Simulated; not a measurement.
# Yb2Cl2O4H4, PBE: a self-consistent calculation at fixed positions

Program: an electronic-structure code (development build), plane waves with its own PAW datasets. The cell is a slab in vacuum. It was generated, and needn't be a real material.

## Input

Lengths are in Å, energies in eV and positions fractional. Keys for the starting density, mixing and convergence are left out.

```yaml
crystal:
  lattice:
    - [6.647104, 0.0, 0.0]
    - [1.342089, -9.187608, 0.0]
    - [0.0, 0.0, 14.256882]
  atoms:
    - { symbol: Yb, position: [0.092874, 0.823985, 0.044666] }
    - { symbol: Yb, position: [0.842171, 0.481662, 0.116112] }
    - { symbol: Cl, position: [0.365919, 0.981698, 0.120082] }
    - { symbol: Cl, position: [0.541024, 0.322281, 0.04329] }
    - { symbol: O, position: [0.889583, 0.03408, 0.074211] }
    - { symbol: O, position: [0.062353, 0.256447, 0.094732] }
    - { symbol: H, position: [0.724991, 0.013909, 0.089403] }
    - { symbol: H, position: [0.199678, 0.26749, 0.083325] }
    - { symbol: O, position: [0.128552, 0.562033, 0.055347] }
    - { symbol: O, position: [0.807276, 0.740391, 0.10507] }
    - { symbol: H, position: [0.256651, 0.510981, 0.081174] }
    - { symbol: H, position: [0.65331, 0.784227, 0.076129] }
kpoints:
  mp_grid: { grid: [3, 2, 1], shift: [0.0, 0.5, 0.0] }
magnetization:
  spin_polarized: false
scf:
  occupations: { method: fermi_dirac }
  lower_state_search: "off"
hamiltonian:
  pseudopotentials: { kind: paw }
  xc: pbe
basis:
  ecutwfc: 420
```

## Result

- Free energy: -32086.2658 eV per cell, -2673.8555 eV per atom (its zero depends on the PAW datasets)
- Energy extrapolated to zero smearing: -32086.0041 eV per cell
- Valence electrons: 90
- k-points at the start of the run: 3
- Spin: not polarised

Electrons near each atom are the smooth valence density's integral over a sphere (radii in Å: Yb 1.40, Cl 1.28, O 0.95, H 0.66). The spheres may overlap, only waves up to 11 Å⁻¹ are summed, and the values aren't ionic charges.

| Atom | Electrons |
|---|---|
| Yb 1 | 21.92 |
| Yb 2 | 21.86 |
| Cl 3 | 6.15 |
| Cl 4 | 6.14 |
| O 5 | 5.53 |
| O 6 | 5.69 |
| H 7 | 0.68 |
| H 8 | 1.11 |
| O 9 | 5.79 |
| O 10 | 5.67 |
| H 11 | 1.01 |
| H 12 | 0.73 |

Long-wave Fourier components of the smooth valence density, as its integral over the cell times exp(-iG·r), in electrons:

| h k l | d, Å | Re | Im |
|---|---|---|---|
| 0 0 1 | 14.257 | 75.4 | -42.2 |
| 0 1 0 | 9.188 | -8.59 | 13.0 |
| 0 1 1 | 7.723 | -2.07 | 19.9 |
| 0 1 -1 | 7.723 | -8.66 | 5.04 |
| 0 0 2 | 7.128 | 40.1 | -65.4 |
| 1 0 0 | 6.577 | 35.0 | 5.69 |
| 1 0 1 | 5.972 | 38.3 | -13.7 |
| 1 0 -1 | 5.972 | 22.3 | 17.6 |
| 1 1 0 | 5.756 | 2.80 | -2.90 |
| 0 1 2 | 5.632 | 8.76 | 21.5 |
| 0 1 -2 | 5.632 | -3.73 | 0.79 |
| 1 1 1 | 5.338 | -3.24 | 8.46 |
| 1 1 -1 | 5.338 | 16.2 | -3.95 |
| 1 -1 0 | 5.016 | -12.0 | -32.6 |

This state isn't known to be the ground state.
